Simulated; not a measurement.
# Y4Sn2, r2SCAN: a self-consistent calculation at fixed positions

Program: an electronic-structure code (development build), plane waves with its own PAW datasets. The cell is a known structure type with other elements put in, at an estimated volume. It was generated, and needn't be a real material.

## Input

Lengths are in Å, energies in eV and positions fractional. Keys for the starting density, mixing and convergence are left out.

```yaml
crystal:
  lattice:
    - [5.249082, 0.0, 0.0]
    - [-2.624541, 4.545843, 0.0]
    - [0.0, 0.0, 6.43021]
  atoms:
    - { symbol: "Y", position: [0.3333, 0.6667, 0.75] }
    - { symbol: "Y", position: [0.6666, 0.3333, 0.25] }
    - { symbol: Sn, position: [0.3333, 0.6667, 0.25] }
    - { symbol: Sn, position: [0.6666, 0.3333, 0.75] }
    - { symbol: "Y", position: [0.0, 0.0, 0.0] }
    - { symbol: "Y", position: [0.0, 0.0, 0.5] }
kpoints:
  mp_grid: { grid: [4, 4, 3], shift: [0.0, 0.0, 0.5] }
magnetization:
  spin_polarized: false
scf:
  occupations: { method: fermi_dirac }
  lower_state_search: "off"
hamiltonian:
  pseudopotentials: { kind: paw }
  xc: r2scan
basis:
  ecutwfc: 500
```

## Result

- Free energy: -27519.8518 eV per cell, -4586.6420 eV per atom (its zero depends on the PAW datasets)
- Energy extrapolated to zero smearing: -27519.7175 eV per cell
- Valence electrons: 72
- k-points at the start of the run: 14
- Spin: not polarised

Electrons near each atom are the smooth valence density's integral over a sphere (radii in Å: Y 1.40, Sn 1.40). The spheres may overlap, only waves up to 11 Å⁻¹ are summed, and the values aren't ionic charges.

| Atom | Electrons |
|---|---|
| Y 1 | 8.97 |
| Y 2 | 8.97 |
| Sn 3 | 12.45 |
| Sn 4 | 12.45 |
| Y 5 | 8.96 |
| Y 6 | 8.96 |

Long-wave Fourier components of the smooth valence density, as its integral over the cell times exp(-iG·r), in electrons:

| h k l | d, Å | Re | Im |
|---|---|---|---|
| 0 1 0 | 4.546 | -3.22 | 0.00 |
| 1 0 0 | 4.546 | -3.23 | -0.01 |
| 1 -1 0 | 4.546 | -3.23 | -0.01 |
| 0 1 1 | 3.712 | 5.50 | 0.00 |
| 0 1 -1 | 3.712 | -5.50 | 0.00 |
| 1 0 1 | 3.712 | -5.50 | 0.00 |
| 1 0 -1 | 3.712 | 5.50 | 0.00 |
| 1 -1 1 | 3.712 | 5.50 | 0.00 |
| 1 -1 -1 | 3.712 | -5.50 | 0.00 |
| 0 0 2 | 3.215 | -17.5 | 0.00 |
| 0 1 2 | 2.625 | 20.4 | 0.00 |
| 0 1 -2 | 2.625 | 20.4 | 0.00 |
| 1 0 2 | 2.625 | 20.4 | 0.00 |
| 1 0 -2 | 2.625 | 20.4 | 0.00 |

This state isn't known to be the ground state.
